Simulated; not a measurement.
# Li2Ge, a composed functional: a self-consistent calculation at fixed positions

Program: an electronic-structure code (development build), plane waves with its own PAW datasets. The cell is a known structure type with other elements put in, at an estimated volume. It was generated, and needn't be a real material.

## Input

Lengths are in Å, energies in eV and positions fractional. Keys for the starting density, mixing and convergence are left out.

```yaml
crystal:
  lattice:
    - [0.0, 2.542478, 2.542478]
    - [2.542478, 0.0, 2.542478]
    - [2.542478, 2.542478, 0.0]
  atoms:
    - { symbol: Li, position: [0.25, 0.25, 0.25] }
    - { symbol: Li, position: [0.75, 0.75, 0.75] }
    - { symbol: Ge, position: [0.5, 0.5, 0.5] }
kpoints:
  mp_grid: { grid: [4, 4, 4], shift: [0, 0, 0] }
magnetization:
  spin_polarized: false
scf:
  occupations: { method: fermi_dirac, width: 0.1329 }
hamiltonian:
  pseudopotentials: { kind: paw }
  xc:
    exchange: pbe
    correlation: pbe
    exx: { coeff: 0.147, omega: 0.137 }
basis:
  ecutwfc: 420
```

## Result

The hybrid ran on the mesh above. Its free energy and density were then corrected to a 6×6×6 mesh, by adding the change that a PBE run showed between the two meshes.

- Free energy: -4702.6112 eV per cell, -1567.5371 eV per atom (its zero depends on the PAW datasets)
- Valence electrons: 20
- k-points at the start of the run: 8
- Spin: not polarised

Electrons near each atom are the smooth valence density's integral over a sphere (radii in Å: Li 1.40, Ge 1.40). The spheres may overlap, only waves up to 11 Å⁻¹ are summed, and the values aren't ionic charges.

| Atom | Electrons |
|---|---|
| Li 1 | 3.90 |
| Li 2 | 3.90 |
| Ge 3 | 13.21 |

Long-wave Fourier components of the smooth valence density, as its integral over the cell times exp(-iG·r), in electrons:

| h k l | d, Å | Re | Im |
|---|---|---|---|
| 0 0 1 | 2.936 | -9.54 | 0.00 |
| 0 1 0 | 2.936 | -9.54 | 0.00 |
| 1 0 0 | 2.936 | -9.54 | 0.00 |
| 1 1 1 | 2.936 | -9.54 | 0.00 |
| 0 1 1 | 2.542 | 5.29 | 0.00 |
| 1 0 1 | 2.542 | 5.29 | 0.00 |
| 1 1 0 | 2.542 | 5.29 | 0.00 |
| 0 1 -1 | 1.798 | 9.42 | 0.00 |
| 1 0 -1 | 1.798 | 9.42 | 0.00 |
| 1 1 2 | 1.798 | 9.42 | 0.00 |
| 1 2 1 | 1.798 | 9.42 | 0.00 |
| 1 -1 0 | 1.798 | 9.42 | 0.00 |
| 2 1 1 | 1.798 | 9.42 | 0.00 |
| 0 1 2 | 1.533 | -5.71 | 0.00 |

This state isn't known to be the ground state.
